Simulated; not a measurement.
# Co2Te2O8, PBE: a self-consistent calculation at fixed positions

Program: an electronic-structure code (development build), plane waves with its own PAW datasets. The cell is a known structure type with other elements put in, at an estimated volume. It was generated, and needn't be a real material.

## Input

Lengths are in Å, energies in eV and positions fractional. Keys for the starting density, mixing and convergence are left out.

```yaml
crystal:
  lattice:
    - [-3.41324, 3.652278, 3.41324]
    - [3.41324, -3.652278, 3.41324]
    - [3.41324, 3.652278, -3.41324]
  atoms:
    - { symbol: Co, position: [0.5, 0.5, 0.0] }
    - { symbol: Co, position: [0.0, 0.5, 0.5] }
    - { symbol: Te, position: [0.275, 0.025, 0.25] }
    - { symbol: Te, position: [0.725, 0.975, 0.75] }
    - { symbol: O, position: [0.283, 0.329, 0.546] }
    - { symbol: O, position: [0.283, 0.737, 0.954] }
    - { symbol: O, position: [0.717, 0.263, 0.046] }
    - { symbol: O, position: [0.717, 0.671, 0.454] }
    - { symbol: O, position: [0.185, 0.201, 0.984] }
    - { symbol: O, position: [0.717, 0.201, 0.516] }
    - { symbol: O, position: [0.815, 0.799, 0.016] }
    - { symbol: O, position: [0.283, 0.799, 0.484] }
kpoints:
  mp_grid: { grid: [4, 4, 4], shift: [0.5, 0.5, 0.5] }
magnetization:
  spin_polarized: false
scf:
  occupations: { method: fermi_dirac }
  lower_state_search: "off"
hamiltonian:
  pseudopotentials: { kind: paw }
  xc: pbe
basis:
  ecutwfc: 420
```

## Result

- Free energy: -28736.9071 eV per cell, -2394.7423 eV per atom (its zero depends on the PAW datasets)
- Energy extrapolated to zero smearing: -28736.7074 eV per cell
- Valence electrons: 114
- k-points at the start of the run: 17
- Spin: not polarised

Electrons near each atom are the smooth valence density's integral over a sphere (radii in Å: Co 1.39, Te 1.40, O 0.95). The spheres may overlap, only waves up to 11 Å⁻¹ are summed, and the values aren't ionic charges.

| Atom | Electrons |
|---|---|
| Co 1 | 16.09 |
| Co 2 | 16.09 |
| Te 3 | 13.96 |
| Te 4 | 13.96 |
| O 5 | 5.50 |
| O 6 | 5.50 |
| O 7 | 5.50 |
| O 8 | 5.50 |
| O 9 | 5.50 |
| O 10 | 5.50 |
| O 11 | 5.50 |
| O 12 | 5.50 |

Long-wave Fourier components of the smooth valence density, as its integral over the cell times exp(-iG·r), in electrons:

| h k l | d, Å | Re | Im |
|---|---|---|---|
| 0 1 -1 | 4.987 | 6.26 | 0.00 |
| 1 0 0 | 4.987 | -6.26 | 0.00 |
| 0 1 0 | 4.827 | -4.66 | 0.00 |
| 1 0 -1 | 4.827 | -4.66 | 0.00 |
| 1 -1 1 | 3.652 | 5.59 | 0.00 |
| 1 1 -1 | 3.413 | 47.1 | 0.00 |
| 1 -1 -1 | 3.413 | 49.0 | 0.00 |
| 0 1 -2 | 2.913 | -32.1 | 0.00 |
| 1 0 1 | 2.913 | -32.1 | 0.00 |
| 1 -2 1 | 2.913 | -32.1 | 0.00 |
| 2 -1 0 | 2.913 | -32.1 | 0.00 |
| 1 0 -2 | 2.817 | -1.83 | 0.00 |
| 1 1 0 | 2.817 | -2.50 | 0.00 |
| 1 1 -2 | 2.817 | 2.50 | 0.00 |

This state isn't known to be the ground state.
